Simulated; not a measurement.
# Ce4Cu4Pt4, a composed functional: a self-consistent calculation at fixed positions

Program: an electronic-structure code (development build), plane waves with its own PAW datasets. The cell is a known structure type with other elements put in, at an estimated volume. It was generated, and needn't be a real material.

## Input

Lengths are in Å, energies in eV and positions fractional. Keys for the starting density, mixing and convergence are left out.

```yaml
crystal:
  lattice:
    - [7.12151314, 0.0, 0.0]
    - [0.0, 4.3904765, 0.0]
    - [0.0, 0.0, 7.52893748]
  atoms:
    - { symbol: Ce, position: [0.0088, 0.25, 0.6911] }
    - { symbol: Ce, position: [0.4912, 0.75, 0.1911] }
    - { symbol: Ce, position: [0.5088, 0.25, 0.8089] }
    - { symbol: Ce, position: [0.9912, 0.75, 0.3089] }
    - { symbol: Cu, position: [0.1704, 0.25, 0.0788] }
    - { symbol: Cu, position: [0.3296, 0.75, 0.5788] }
    - { symbol: Cu, position: [0.6704, 0.25, 0.4212] }
    - { symbol: Cu, position: [0.8296, 0.75, 0.9212] }
    - { symbol: Pt, position: [0.2983, 0.25, 0.4014] }
    - { symbol: Pt, position: [0.2017, 0.75, 0.9014] }
    - { symbol: Pt, position: [0.7983, 0.25, 0.0986] }
    - { symbol: Pt, position: [0.7017, 0.75, 0.5986] }
kpoints:
  mp_grid: { grid: [3, 4, 3], shift: [0.0, 0.0, 0.0] }
magnetization:
  spin_polarized: false
scf:
  occupations: { method: fermi_dirac }
  lower_state_search: "off"
hamiltonian:
  pseudopotentials: { kind: paw }
  xc: { exchange: { b88: 0.35, slater: 0.65 }, correlation: lda }
basis:
  ecutwfc: 420
```

## Result

- Free energy: -101905.1215 eV per cell, -8492.0935 eV per atom (its zero depends on the PAW datasets)
- Energy extrapolated to zero smearing: -101904.6475 eV per cell
- Valence electrons: 196
- k-points at the start of the run: 12
- Spin: not polarised

Electrons near each atom are the smooth valence density's integral over a sphere (radii in Å: Ce 1.40, Cu 1.40, Pt 1.40). The spheres may overlap, only waves up to 11 Å⁻¹ are summed, and the values aren't ionic charges.

| Atom | Electrons |
|---|---|
| Ce 1 | 9.40 |
| Ce 2 | 9.40 |
| Ce 3 | 9.40 |
| Ce 4 | 9.40 |
| Cu 5 | 18.70 |
| Cu 6 | 18.70 |
| Cu 7 | 18.70 |
| Cu 8 | 18.70 |
| Pt 9 | 17.09 |
| Pt 10 | 17.09 |
| Pt 11 | 17.09 |
| Pt 12 | 17.09 |

Long-wave Fourier components of the smooth valence density, as its integral over the cell times exp(-iG·r), in electrons:

| h k l | d, Å | Re | Im |
|---|---|---|---|
| 1 0 1 | 5.174 | 31.7 | 0.00 |
| 1 0 -1 | 5.174 | 31.7 | 0.00 |
| 0 1 1 | 3.793 | -36.9 | 0.00 |
| 0 1 -1 | 3.793 | 36.9 | 0.00 |
| 0 0 2 | 3.764 | 33.1 | 0.00 |
| 2 0 0 | 3.561 | -51.6 | 0.00 |
| 1 1 1 | 3.348 | -9.58 | 0.00 |
| 1 1 -1 | 3.348 | -9.58 | 0.00 |
| 1 -1 1 | 3.348 | 9.58 | 0.00 |
| 1 -1 -1 | 3.348 | 9.58 | 0.00 |
| 1 0 2 | 3.328 | -2.54 | 0.00 |
| 1 0 -2 | 3.328 | 2.54 | 0.00 |
| 2 0 1 | 3.219 | -6.64 | 0.00 |
| 2 0 -1 | 3.219 | 6.64 | 0.00 |

This state isn't known to be the ground state.
